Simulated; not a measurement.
# Ca2Cl2F2, PBE: a self-consistent calculation at fixed positions

Program: an electronic-structure code (development build), plane waves with its own PAW datasets. The cell matches entry 9011173 of the Crystallography Open Database, at 0.975 times its volume per atom.

## Input

Lengths are in Å, energies in eV and positions fractional. Keys for the starting density, mixing and convergence are left out.

```yaml
crystal:
  lattice:
    - [3.860787, 0.0, 0.0]
    - [0.0, 3.860787, 0.0]
    - [0.0, 0.0, 6.759847]
  atoms:
    - { symbol: Ca, position: [0.25, 0.25, 0.1962] }
    - { symbol: Ca, position: [0.75, 0.75, 0.8038] }
    - { symbol: Cl, position: [0.25, 0.25, 0.6432] }
    - { symbol: Cl, position: [0.75, 0.75, 0.3568] }
    - { symbol: F, position: [0.75, 0.25, 0.0] }
    - { symbol: F, position: [0.25, 0.75, 0.0] }
kpoints:
  mp_grid: { grid: [5, 5, 3], shift: [0.5, 0.5, 0.0] }
magnetization:
  spin_polarized: false
scf:
  occupations: { method: fermi_dirac }
  lower_state_search: "off"
hamiltonian:
  pseudopotentials: { kind: paw }
  xc: pbe
basis:
  ecutwfc: 420
```

## Result

- Free energy: -7422.8059 eV per cell, -1237.1343 eV per atom (its zero depends on the PAW datasets)
- Energy extrapolated to zero smearing: -7422.8059 eV per cell
- Valence electrons: 48
- k-points at the start of the run: 12
- Spin: not polarised

Electrons near each atom are the smooth valence density's integral over a sphere (radii in Å: Ca 1.40, Cl 1.28, F 0.96). The spheres may overlap, only waves up to 11 Å⁻¹ are summed, and the values aren't ionic charges.

| Atom | Electrons |
|---|---|
| Ca 1 | 8.45 |
| Ca 2 | 8.45 |
| Cl 3 | 6.28 |
| Cl 4 | 6.28 |
| F 5 | 6.74 |
| F 6 | 6.74 |

Long-wave Fourier components of the smooth valence density, as its integral over the cell times exp(-iG·r), in electrons:

| h k l | d, Å | Re | Im |
|---|---|---|---|
| 0 0 1 | 6.760 | 11.4 | 0.00 |
| 0 0 2 | 3.380 | 0.23 | 0.00 |
| 0 1 1 | 3.353 | -5.08 | 0.00 |
| 0 1 -1 | 3.353 | 5.08 | 0.00 |
| 1 0 1 | 3.353 | -5.08 | 0.00 |
| 1 0 -1 | 3.353 | 5.08 | 0.00 |
| 1 1 0 | 2.730 | -6.00 | 0.00 |
| 1 -1 0 | 2.730 | 6.00 | 0.00 |
| 0 1 2 | 2.543 | -11.3 | 0.00 |
| 0 1 -2 | 2.543 | 11.3 | 0.00 |
| 1 0 2 | 2.543 | -11.3 | 0.00 |
| 1 0 -2 | 2.543 | 11.3 | 0.00 |
| 1 1 1 | 2.531 | 10.1 | 0.00 |
| 1 1 -1 | 2.531 | 10.1 | 0.00 |

This state isn't known to be the ground state.
